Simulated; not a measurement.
# Sc2F6, PBE: a self-consistent calculation at fixed positions

Program: an electronic-structure code (development build), plane waves with its own PAW datasets. The cell is strained, with displaced atoms. It was generated, and needn't be a real material.

## Input

Lengths are in Å, energies in eV and positions fractional. Keys for the starting density, mixing and convergence are left out.

```yaml
crystal:
  lattice:
    - [8.099899, 0.04187, 0.099253]
    - [0.020935, 3.972946, 0.025253]
    - [0.049626, 0.025253, 4.037001]
  atoms:
    - { symbol: Sc, position: [0.000685, 0.994187, 0.020701] }
    - { symbol: Sc, position: [0.494332, 0.992269, 0.019793] }
    - { symbol: F, position: [0.259257, 0.012242, 0.986556] }
    - { symbol: F, position: [0.756517, 0.015618, 0.991077] }
    - { symbol: F, position: [0.996358, 0.495733, 0.981472] }
    - { symbol: F, position: [0.509155, 0.497969, 0.979472] }
    - { symbol: F, position: [0.013321, 0.02434, 0.497397] }
    - { symbol: F, position: [0.499996, 0.011484, 0.505845] }
kpoints:
  mp_grid: { grid: [3, 5, 5], shift: [0.0, 0.0, 0.5] }
magnetization:
  spin_polarized: false
scf:
  occupations: { method: fermi_dirac }
  lower_state_search: "off"
hamiltonian:
  pseudopotentials: { kind: paw }
  xc: pbe
basis:
  ecutwfc: 420
```

## Result

- Free energy: -9136.6817 eV per cell, -1142.0852 eV per atom (its zero depends on the PAW datasets)
- Energy extrapolated to zero smearing: -9136.6817 eV per cell
- Valence electrons: 64
- k-points at the start of the run: 38
- Spin: not polarised

Electrons near each atom are the smooth valence density's integral over a sphere (radii in Å: Sc 1.40, F 0.96). The spheres may overlap, only waves up to 11 Å⁻¹ are summed, and the values aren't ionic charges.

| Atom | Electrons |
|---|---|
| Sc 1 | 10.16 |
| Sc 2 | 10.23 |
| F 3 | 6.76 |
| F 4 | 6.74 |
| F 5 | 6.76 |
| F 6 | 6.76 |
| F 7 | 6.75 |
| F 8 | 6.75 |

Long-wave Fourier components of the smooth valence density, as its integral over the cell times exp(-iG·r), in electrons:

| h k l | d, Å | Re | Im |
|---|---|---|---|
| 1 0 0 | 8.098 | -0.14 | -0.37 |
| 2 0 0 | 4.049 | 27.4 | 0.26 |
| 0 0 1 | 4.036 | 27.2 | 0.61 |
| 0 1 0 | 3.973 | 27.2 | -2.10 |
| 1 0 1 | 3.648 | 0.00 | 0.27 |
| 1 1 0 | 3.581 | -0.11 | -1.91 |
| 1 0 -1 | 3.577 | -0.13 | 1.18 |
| 1 -1 0 | 3.552 | -0.25 | -0.61 |
| 2 0 1 | 2.894 | 1.19 | 1.11 |
| 2 1 0 | 2.850 | 1.12 | 1.00 |
| 0 1 1 | 2.849 | 1.34 | -1.43 |
| 2 0 -1 | 2.824 | 1.15 | 2.85 |
| 2 -1 0 | 2.821 | 1.22 | 0.89 |
| 0 1 -1 | 2.814 | 1.03 | 2.56 |

This state isn't known to be the ground state.
